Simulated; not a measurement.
# Zn3NbSb2Hf2S2, a composed functional: a self-consistent calculation at fixed positions

Program: an electronic-structure code (development build), plane waves with its own PAW datasets. The cell is a stack of two films. It was generated, and needn't be a real material.

## Input

Lengths are in Å, energies in eV and positions fractional. Keys for the starting density, mixing and convergence are left out.

```yaml
crystal:
  lattice:
    - [3.811357, -0.001682, 0.003421]
    - [-0.001682, 3.814209, 0.003768]
    - [0.011439, 0.012599, 12.764255]
  atoms:
    - { symbol: Zn, position: [0.463792, 0.993364, 0.22896] }
    - { symbol: Zn, position: [0.050844, 0.984491, 0.070722] }
    - { symbol: Zn, position: [0.500011, 0.548923, 0.083533] }
    - { symbol: Nb, position: [0.06225, 0.487376, 0.232149] }
    - { symbol: Sb, position: [0.474594, 0.274429, 0.659329] }
    - { symbol: Sb, position: [0.992409, 0.828621, 0.681216] }
    - { symbol: Hf, position: [0.4516, 0.802965, 0.828885] }
    - { symbol: Hf, position: [0.99409, 0.299753, 0.462636] }
    - { symbol: S, position: [0.486186, 0.811327, 0.410524] }
    - { symbol: S, position: [0.922429, 0.288584, 0.90761] }
kpoints:
  mp_grid: { grid: [5, 5, 2], shift: [0.5, 0.5, 0.0] }
magnetization:
  spin_polarized: false
scf:
  occupations: { method: methfessel_paxton, width: 0.0144 }
  lower_state_search: "off"
hamiltonian:
  pseudopotentials: { kind: paw }
  xc: { exchange: rpbe, correlation: vwn5 }
basis:
  ecutwfc: 420
```

## Result

- Free energy: -61260.8781 eV per cell, -6126.0878 eV per atom (its zero depends on the PAW datasets)
- Energy extrapolated to zero smearing: -61260.8781 eV per cell
- Valence electrons: 143
- k-points at the start of the run: 26
- Spin: not polarised

Electrons near each atom are the smooth valence density's integral over a sphere (radii in Å: Zn 1.40, Nb 1.40, Sb 1.40, Hf 1.40, S 1.32). The spheres may overlap, only waves up to 11 Å⁻¹ are summed, and the values aren't ionic charges.

| Atom | Electrons |
|---|---|
| Zn 1 | 11.77 |
| Zn 2 | 11.45 |
| Zn 3 | 11.48 |
| Nb 4 | 11.45 |
| Sb 5 | 13.65 |
| Sb 6 | 13.74 |
| Hf 7 | 24.08 |
| Hf 8 | 23.82 |
| S 9 | 5.45 |
| S 10 | 5.40 |

Long-wave Fourier components of the smooth valence density, as its integral over the cell times exp(-iG·r), in electrons:

| h k l | d, Å | Re | Im |
|---|---|---|---|
| 0 0 1 | 12.764 | -2.80 | 6.82 |
| 0 0 2 | 6.382 | -10.9 | -5.91 |
| 0 0 3 | 4.255 | -19.5 | -18.4 |
| 0 1 0 | 3.814 | 5.65 | 2.08 |
| 1 0 0 | 3.811 | -1.19 | -13.5 |
| 0 1 1 | 3.656 | -8.36 | 34.5 |
| 1 0 1 | 3.654 | -22.8 | -18.8 |
| 0 1 -1 | 3.652 | 22.0 | 17.8 |
| 1 0 -1 | 3.650 | -20.1 | 9.84 |
| 0 1 2 | 3.277 | -16.0 | -23.8 |
| 1 0 2 | 3.275 | 24.7 | 3.98 |
| 0 1 -2 | 3.271 | -4.91 | -24.9 |
| 1 0 -2 | 3.270 | 27.1 | 10.8 |
| 0 0 4 | 3.191 | -0.03 | 10.2 |

This state isn't known to be the ground state.
